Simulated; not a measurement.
# Na6W2P4, r2SCAN: a self-consistent calculation at fixed positions

Program: an electronic-structure code (development build), plane waves with its own PAW datasets. The cell is a known structure type with other elements put in, then strained and with its atoms displaced. It was generated, and needn't be a real material.

## Input

Lengths are in Å, energies in eV and positions fractional. Keys for the starting density, mixing and convergence are left out.

```yaml
crystal:
  lattice:
    - [-0.044639, 0.054494, 5.798934]
    - [6.908497, 0.076203, -0.049751]
    - [3.550791, 6.4486, -2.865186]
  atoms:
    - { symbol: Na, position: [0.289237, 0.505864, 0.999366] }
    - { symbol: Na, position: [0.774532, 0.496853, 0.991459] }
    - { symbol: W, position: [0.234597, 0.977513, 0.025735] }
    - { symbol: W, position: [0.756165, 0.023591, 0.996876] }
    - { symbol: P, position: [0.094769, 0.087507, 0.240188] }
    - { symbol: P, position: [0.888788, 0.892803, 0.787303] }
    - { symbol: P, position: [0.421279, 0.30711, 0.801958] }
    - { symbol: P, position: [0.603674, 0.704303, 0.203288] }
    - { symbol: Na, position: [0.272064, 0.984557, 0.624653] }
    - { symbol: Na, position: [0.710844, 0.98251, 0.392794] }
    - { symbol: Na, position: [0.199543, 0.615193, 0.372541] }
    - { symbol: Na, position: [0.794917, 0.387069, 0.61319] }
kpoints:
  mp_grid: { grid: [4, 3, 3], shift: [0.0, 0.5, 0.5] }
magnetization:
  spin_polarized: false
scf:
  occupations: { method: fermi_dirac }
  lower_state_search: "off"
hamiltonian:
  pseudopotentials: { kind: paw }
  xc: r2scan
basis:
  ecutwfc: 500
```

## Result

- Free energy: -32766.1394 eV per cell, -2730.5116 eV per atom (its zero depends on the PAW datasets)
- Energy extrapolated to zero smearing: -32766.0596 eV per cell
- Valence electrons: 102
- k-points at the start of the run: 19
- Spin: not polarised

Electrons near each atom are the smooth valence density's integral over a sphere (radii in Å: Na 1.40, W 1.40, P 1.39). The spheres may overlap, only waves up to 11 Å⁻¹ are summed, and the values aren't ionic charges.

| Atom | Electrons |
|---|---|
| Na 1 | 8.34 |
| Na 2 | 8.39 |
| W 3 | 12.48 |
| W 4 | 12.65 |
| P 5 | 4.70 |
| P 6 | 4.63 |
| P 7 | 4.74 |
| P 8 | 4.76 |
| Na 9 | 8.35 |
| Na 10 | 8.37 |
| Na 11 | 8.36 |
| Na 12 | 8.33 |

Long-wave Fourier components of the smooth valence density, as its integral over the cell times exp(-iG·r), in electrons:

| h k l | d, Å | Re | Im |
|---|---|---|---|
| 0 0 1 | 6.436 | 19.9 | -1.24 |
| 0 1 1 | 6.144 | 14.5 | -2.32 |
| 0 1 0 | 6.029 | 15.1 | 2.32 |
| 1 0 0 | 5.324 | 2.24 | 0.92 |
| 1 0 -1 | 5.249 | 1.76 | 0.44 |
| 1 -1 -1 | 4.474 | -4.88 | 0.06 |
| 1 1 0 | 4.408 | 9.07 | -0.13 |
| 1 1 1 | 3.686 | 9.71 | 1.64 |
| 0 1 2 | 3.682 | -5.77 | -3.91 |
| 1 -1 -2 | 3.674 | 11.6 | 0.04 |
| 1 -1 0 | 3.673 | -6.53 | -0.46 |
| 0 1 -1 | 3.608 | -8.27 | 0.55 |
| 1 1 -1 | 3.589 | -5.00 | -0.09 |
| 1 0 1 | 3.480 | -3.41 | -0.60 |

This state isn't known to be the ground state.
